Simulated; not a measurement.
# Lu2Mg2Sr2Ga2H2Si2, r2SCAN: a self-consistent calculation at fixed positions

Program: an electronic-structure code (development build), plane waves with its own PAW datasets. The cell is a stack of two films. It was generated, and needn't be a real material.

## Input

Lengths are in Å, energies in eV and positions fractional. Keys for the starting density, mixing and convergence are left out.

```yaml
crystal:
  lattice:
    - [5.008718, -0.076608, 0.020871]
    - [0.059023, -4.047332, -0.038572]
    - [0.053177, 0.127556, 12.513958]
  atoms:
    - { symbol: Lu, position: [0.88182, 0.650633, 0.103918] }
    - { symbol: Lu, position: [0.392629, 0.686229, 0.276775] }
    - { symbol: Mg, position: [0.420102, 0.154599, 0.097587] }
    - { symbol: Mg, position: [0.866988, 0.150825, 0.299488] }
    - { symbol: Sr, position: [0.040223, 0.642972, 0.44885] }
    - { symbol: Sr, position: [0.022534, 0.137952, 0.741491] }
    - { symbol: Ga, position: [0.590666, 0.637569, 0.641529] }
    - { symbol: Ga, position: [0.536401, 0.07542, 0.904212] }
    - { symbol: H, position: [0.917197, 0.592512, 0.627959] }
    - { symbol: H, position: [0.918601, 0.135861, 0.930628] }
    - { symbol: Si, position: [0.466273, 0.190898, 0.521095] }
    - { symbol: Si, position: [0.463475, 0.642013, 0.829033] }
kpoints:
  mp_grid: { grid: [4, 5, 2], shift: [0.0, 0.5, 0.5] }
magnetization:
  spin_polarized: false
scf:
  occupations: { method: gaussian, width: 0.0213 }
  lower_state_search: "off"
hamiltonian:
  pseudopotentials: { kind: paw }
  xc: r2scan
basis:
  ecutwfc: 500
```

## Result

- Free energy: -49339.1639 eV per cell, -4111.5970 eV per atom (its zero depends on the PAW datasets)
- Energy extrapolated to zero smearing: -49339.1629 eV per cell
- Valence electrons: 126
- k-points at the start of the run: 20
- Spin: not polarised

Electrons near each atom are the smooth valence density's integral over a sphere (radii in Å: Lu 1.40, Mg 1.40, Sr 1.40, Ga 1.40, H 0.66, Si 1.40). The spheres may overlap, only waves up to 11 Å⁻¹ are summed, and the values aren't ionic charges.

| Atom | Electrons |
|---|---|
| Lu 1 | 22.74 |
| Lu 2 | 22.91 |
| Mg 3 | 9.11 |
| Mg 4 | 9.07 |
| Sr 5 | 8.23 |
| Sr 6 | 8.09 |
| Ga 7 | 12.27 |
| Ga 8 | 12.46 |
| H 9 | 0.71 |
| H 10 | 0.61 |
| Si 11 | 3.15 |
| Si 12 | 3.68 |

Long-wave Fourier components of the smooth valence density, as its integral over the cell times exp(-iG·r), in electrons:

| h k l | d, Å | Re | Im |
|---|---|---|---|
| 0 0 1 | 12.512 | 11.5 | -25.2 |
| 0 0 2 | 6.256 | -17.6 | -12.5 |
| 1 0 0 | 5.007 | -12.6 | 8.73 |
| 1 0 1 | 4.663 | -7.36 | 3.99 |
| 1 0 -1 | 4.634 | 4.94 | 12.9 |
| 0 0 3 | 4.171 | 7.21 | 1.97 |
| 0 1 0 | 4.045 | -8.05 | 24.0 |
| 1 0 2 | 3.926 | 22.2 | -0.16 |
| 1 0 -2 | 3.892 | -6.23 | 16.6 |
| 0 1 -1 | 3.872 | -9.53 | -16.4 |
| 0 1 1 | 3.827 | 28.0 | 5.97 |
| 0 1 -2 | 3.428 | -12.8 | -26.2 |
| 0 1 2 | 3.367 | 16.1 | 11.0 |
| 1 0 3 | 3.219 | -2.29 | -34.8 |

This state isn't known to be the ground state.
